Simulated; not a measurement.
# Ru2Cl8, PBE: a self-consistent calculation at fixed positions

Program: an electronic-structure code (development build), plane waves with its own PAW datasets. The cell is a known structure type with other elements put in, then strained and with its atoms displaced. It was generated, and needn't be a real material.

## Input

Lengths are in Å, energies in eV and positions fractional. Keys for the starting density, mixing and convergence are left out.

```yaml
crystal:
  lattice:
    - [-4.219011, 4.24938, 3.556052]
    - [4.297128, -4.362541, 3.773097]
    - [4.137006, 4.280536, -3.684457]
  atoms:
    - { symbol: Ru, position: [0.110234, 0.866453, 0.230894] }
    - { symbol: Ru, position: [0.86666, 0.120379, 0.72872] }
    - { symbol: Cl, position: [0.362851, 0.807968, 0.561163] }
    - { symbol: Cl, position: [0.800935, 0.718948, 0.439499] }
    - { symbol: Cl, position: [0.723762, 0.803096, 0.945363] }
    - { symbol: Cl, position: [0.817088, 0.358232, 0.11686] }
    - { symbol: Cl, position: [0.627382, 0.18266, 0.419539] }
    - { symbol: Cl, position: [0.181842, 0.629235, 0.917728] }
    - { symbol: Cl, position: [0.278344, 0.221079, 0.076247] }
    - { symbol: Cl, position: [0.227266, 0.293789, 0.587938] }
kpoints:
  mp_grid: { grid: [4, 3, 3], shift: [0.5, 0.0, 0.0] }
magnetization:
  spin_polarized: false
scf:
  occupations: { method: fermi_dirac }
  lower_state_search: "off"
hamiltonian:
  pseudopotentials: { kind: paw }
  xc: pbe
basis:
  ecutwfc: 420
```

## Result

- Free energy: -20390.2753 eV per cell, -2039.0275 eV per atom (its zero depends on the PAW datasets)
- Energy extrapolated to zero smearing: -20390.0093 eV per cell
- Valence electrons: 88
- k-points at the start of the run: 18
- Spin: not polarised

Electrons near each atom are the smooth valence density's integral over a sphere (radii in Å: Ru 1.40, Cl 1.28). The spheres may overlap, only waves up to 11 Å⁻¹ are summed, and the values aren't ionic charges.

| Atom | Electrons |
|---|---|
| Ru 1 | 14.29 |
| Ru 2 | 14.28 |
| Cl 3 | 6.00 |
| Cl 4 | 5.99 |
| Cl 5 | 6.00 |
| Cl 6 | 5.97 |
| Cl 7 | 6.00 |
| Cl 8 | 6.00 |
| Cl 9 | 5.98 |
| Cl 10 | 5.99 |

Long-wave Fourier components of the smooth valence density, as the integral over the cell of the density times exp(-iG·r), in electrons:

| h k l | d, Å | Re | Im |
|---|---|---|---|
| 1 -1 0 | 6.052 | -0.90 | 0.63 |
| 0 0 1 | 5.939 | -0.98 | -1.52 |
| 0 1 -1 | 5.641 | -15.3 | 1.26 |
| 0 1 0 | 5.588 | 15.8 | 0.48 |
| 1 0 0 | 5.475 | 16.8 | 0.93 |
| 1 0 -1 | 5.474 | 14.7 | -1.14 |
| 1 -1 1 | 4.263 | -28.8 | -0.76 |
| 1 -1 -1 | 4.216 | 31.0 | -2.23 |
| 1 1 -1 | 3.663 | 0.03 | 0.94 |
| 1 -2 1 | 3.449 | -5.61 | -2.00 |
| 1 -2 0 | 3.424 | -8.60 | 0.40 |
| 0 1 -2 | 3.380 | -1.78 | 5.48 |
| 2 -1 0 | 3.347 | -7.59 | -2.14 |
| 0 1 1 | 3.346 | 4.86 | 2.04 |

This state isn't known to be the ground state.
